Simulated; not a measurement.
# NOC2H7, PBE: a self-consistent calculation at fixed positions

Program: an electronic-structure code (development build), plane waves with its own PAW datasets. The system is an isolated atom, molecule or cluster in a periodic box.

## Input

Lengths are in Å, energies in eV and positions fractional. Keys for the starting density, mixing and convergence are left out.

```yaml
crystal:
  lattice:
    - [15.585048, 0.0, 0.0]
    - [0.0, 14.188328, 0.0]
    - [0.0, 0.0, 14.312251]
  atoms:
    - { symbol: "N", position: [0.432729852, 0.462839324, 0.433147657] }
    - { symbol: O, position: [0.451942291, 0.448200003, 0.525941194] }
    - { symbol: C, position: [0.54230405, 0.456130702, 0.534868723] }
    - { symbol: C, position: [0.571084838, 0.558950375, 0.531647022] }
    - { symbol: H, position: [0.443380466, 0.403065538, 0.399575573] }
    - { symbol: H, position: [0.36694312, 0.472770017, 0.433332411] }
    - { symbol: H, position: [0.574294578, 0.418576187, 0.477632765] }
    - { symbol: H, position: [0.561533067, 0.425210098, 0.600424427] }
    - { symbol: H, position: [0.566546827, 0.58698253, 0.598865099] }
    - { symbol: H, position: [0.63305688, 0.560594084, 0.501961265] }
    - { symbol: H, position: [0.526669057, 0.596934462, 0.484206999] }
kpoints:
  mp_grid: { grid: [1, 1, 1], shift: [0.0, 0.0, 0.0] }
magnetization:
  spin_polarized: false
scf:
  occupations: { method: fixed }
  lower_state_search: "off"
hamiltonian:
  pseudopotentials: { kind: paw }
  xc: pbe
basis:
  ecutwfc: 420
```

## Result

- Free energy: -1563.3815 eV per cell, -142.1256 eV per atom (its zero depends on the PAW datasets)
- Valence electrons: 26
- k-points at the start of the run: 1
- Spin: not polarised

Electrons near each atom are the smooth valence density's integral over a sphere (radii in Å: N 1.02, O 0.95, C 1.06, H 0.66). The spheres may overlap, only waves up to 11 Å⁻¹ are summed, and the values aren't ionic charges.

| Atom | Electrons |
|---|---|
| N 1 | 5.59 |
| O 2 | 5.99 |
| C 3 | 4.81 |
| C 4 | 4.72 |
| H 5 | 1.03 |
| H 6 | 0.94 |
| H 7 | 0.89 |
| H 8 | 0.90 |
| H 9 | 0.94 |
| H 10 | 0.92 |
| H 11 | 0.85 |

Long-wave Fourier components of the smooth valence density, as its integral over the cell times exp(-iG·r), in electrons:

| h k l | d, Å | Re | Im |
|---|---|---|---|
| 1 0 0 | 15.585 | -23.4 | -0.04 |
| 0 0 1 | 14.312 | -24.2 | 0.58 |
| 0 1 0 | 14.188 | -23.8 | -2.82 |
| 1 0 1 | 10.542 | 19.9 | -0.71 |
| 1 0 -1 | 10.542 | 23.6 | 0.59 |
| 1 1 0 | 10.492 | 19.6 | 2.93 |
| 1 -1 0 | 10.492 | 23.3 | -2.47 |
| 0 1 1 | 10.076 | 21.6 | 2.10 |
| 0 1 -1 | 10.076 | 22.7 | 3.03 |
| 1 1 1 | 8.462 | -16.0 | -1.92 |
| 1 1 -1 | 8.462 | -20.4 | -3.23 |
| 1 -1 1 | 8.462 | -20.4 | 2.78 |
| 1 -1 -1 | 8.462 | -22.9 | 1.93 |
| 2 0 0 | 7.793 | 16.7 | 0.29 |

This state isn't known to be the ground state.
